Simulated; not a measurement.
# HoAu, PBE: a self-consistent calculation at fixed positions

Program: an electronic-structure code (development build), plane waves with its own PAW datasets. The cell is a known structure type with other elements put in, then strained and with its atoms displaced. It was generated, and needn't be a real material.

## Input

Lengths are in Å, energies in eV and positions fractional. Keys for the starting density, mixing and convergence are left out.

```yaml
crystal:
  lattice:
    - [3.479121, 0.045876, -0.028961]
    - [0.045876, 3.546381, -0.013311]
    - [-0.028961, -0.013311, 3.552028]
  atoms:
    - { symbol: Ho, position: [0.542253, 0.539726, 0.530231] }
    - { symbol: Au, position: [0.101825, 0.018094, 0.960357] }
kpoints:
  mp_grid: { grid: [5, 5, 5], shift: [0.0, 0.0, 0.0] }
magnetization:
  spin_polarized: false
scf:
  occupations: { method: fermi_dirac }
  lower_state_search: "off"
hamiltonian:
  pseudopotentials: { kind: paw }
  xc: pbe
basis:
  ecutwfc: 420
```

## Result

- Free energy: -24467.7914 eV per cell, -12233.8957 eV per atom (its zero depends on the PAW datasets)
- Energy extrapolated to zero smearing: -24467.4506 eV per cell
- Valence electrons: 40
- k-points at the start of the run: 63
- Spin: not polarised

Electrons near each atom are the smooth valence density's integral over a sphere (radii in Å: Ho 1.40, Au 1.40). The spheres may overlap, only waves up to 11 Å⁻¹ are summed, and the values aren't ionic charges.

| Atom | Electrons |
|---|---|
| Ho 1 | 19.06 |
| Au 2 | 17.96 |

Long-wave Fourier components of the smooth valence density, as its integral over the cell times exp(-iG·r), in electrons:

| h k l | d, Å | Re | Im |
|---|---|---|---|
| 0 0 1 | 3.552 | -1.83 | 6.18 |
| 0 1 0 | 3.545 | -1.30 | 2.21 |
| 1 0 0 | 3.478 | -3.80 | -3.99 |
| 0 1 -1 | 2.518 | 21.0 | -4.17 |
| 1 1 0 | 2.516 | 17.5 | -12.5 |
| 1 0 -1 | 2.505 | 17.9 | -8.43 |
| 0 1 1 | 2.500 | 20.3 | -3.71 |
| 1 0 1 | 2.465 | 19.3 | -8.76 |
| 1 -1 0 | 2.451 | 19.8 | -4.94 |
| 1 1 -1 | 2.070 | -5.39 | -3.06 |
| 1 1 1 | 2.037 | -1.09 | 2.81 |
| 1 -1 -1 | 2.023 | -4.40 | -6.63 |
| 1 -1 1 | 2.011 | -2.57 | 0.02 |
| 0 0 2 | 1.776 | 12.4 | -0.27 |

This state isn't known to be the ground state.
